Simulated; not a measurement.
# Zn10Ce2, r2SCAN: a self-consistent calculation at fixed positions

Program: an electronic-structure code (development build), plane waves with its own PAW datasets. The cell matches entry 2310305 of the Crystallography Open Database, at 1.037 times its volume per atom.

## Input

Lengths are in Å, energies in eV and positions fractional. Keys for the starting density, mixing and convergence are left out.

```yaml
crystal:
  lattice:
    - [2.74137344, 4.74819465, 0.0]
    - [8.22412033, -4.74819465, 0.0]
    - [0.0, 0.0, 4.31701912]
  atoms:
    - { symbol: Zn, position: [0.25, 0.25, 0.5] }
    - { symbol: Zn, position: [0.75, 0.75, 0.5] }
    - { symbol: Zn, position: [0.0, 0.5, 0.5] }
    - { symbol: Zn, position: [0.5, 0.0, 0.5] }
    - { symbol: Zn, position: [0.25, 0.75, 0.5] }
    - { symbol: Zn, position: [0.75, 0.25, 0.5] }
    - { symbol: Ce, position: [0.0, 0.0, 0.0], spin: 1.0 }
    - { symbol: Ce, position: [0.5, 0.5, 0.0], spin: 1.0 }
    - { symbol: Zn, position: [0.0, 0.3333, 0.0] }
    - { symbol: Zn, position: [0.5, 0.8333, 0.0] }
    - { symbol: Zn, position: [0.49995, 0.16665, 0.0] }
    - { symbol: Zn, position: [0.99995, 0.66665, 0.0] }
kpoints:
  mp_grid: { grid: [4, 2, 4], shift: [0.5, 0.5, 0.5] }
magnetization:
  spin_polarized: true
scf:
  occupations: { method: fermi_dirac }
hamiltonian:
  pseudopotentials: { kind: paw }
  xc: r2scan
basis:
  ecutwfc: 500
```

## Result

- Free energy: -46439.7711 eV per cell, -3869.9809 eV per atom (its zero depends on the PAW datasets)
- Energy extrapolated to zero smearing: -46439.6550 eV per cell
- Valence electrons: 144
- k-points at the start of the run: 16 (the crystal's symmetry wasn't imposed)
- Spin: collinear
- Total spin moment of the cell: about 2.4 μB

Electrons near each atom are the smooth valence density's integral over a sphere (radii in Å: Zn 1.40, Ce 1.40). The spheres may overlap, only waves up to 11 Å⁻¹ are summed, and the values aren't ionic charges. The spin moments are the program's own, from other spheres that don't overlap.

| Atom | Electrons | Spin moment, μB |
|---|---|---|
| Zn 1 | 11.33 | 0.00 |
| Zn 2 | 11.33 | 0.00 |
| Zn 3 | 11.33 | 0.01 |
| Zn 4 | 11.33 | 0.01 |
| Zn 5 | 11.33 | 0.00 |
| Zn 6 | 11.33 | 0.00 |
| Ce 7 | 9.24 | 1.03 |
| Ce 8 | 9.24 | 1.03 |
| Zn 9 | 11.38 | 0.01 |
| Zn 10 | 11.38 | 0.01 |
| Zn 11 | 11.38 | 0.01 |
| Zn 12 | 11.38 | 0.01 |

Long-wave Fourier components of the smooth valence density, as its integral over the cell times exp(-iG·r), in electrons:

| h k l | d, Å | Re | Im |
|---|---|---|---|
| 0 2 0 | 4.748 | -25.3 | -0.01 |
| 1 1 0 | 4.748 | -25.3 | -0.01 |
| 1 -1 0 | 4.748 | -25.2 | 0.00 |
| 0 0 1 | 4.317 | -5.56 | 0.00 |
| 0 2 1 | 3.194 | 9.99 | -0.01 |
| 0 2 -1 | 3.194 | 10.0 | -0.01 |
| 1 1 1 | 3.194 | 10.0 | -0.01 |
| 1 1 -1 | 3.194 | 9.99 | -0.01 |
| 1 -1 1 | 3.194 | 9.99 | 0.00 |
| 1 -1 -1 | 3.194 | 10.0 | 0.00 |
| 1 3 0 | 2.741 | 23.5 | 0.02 |
| 1 -3 0 | 2.741 | 23.5 | -0.01 |
| 2 0 0 | 2.741 | 23.5 | 0.01 |
| 0 4 0 | 2.374 | 34.6 | -0.01 |

This state isn't known to be the ground state. An open f shell has many self-consistent states, and a run often ends in a higher one.
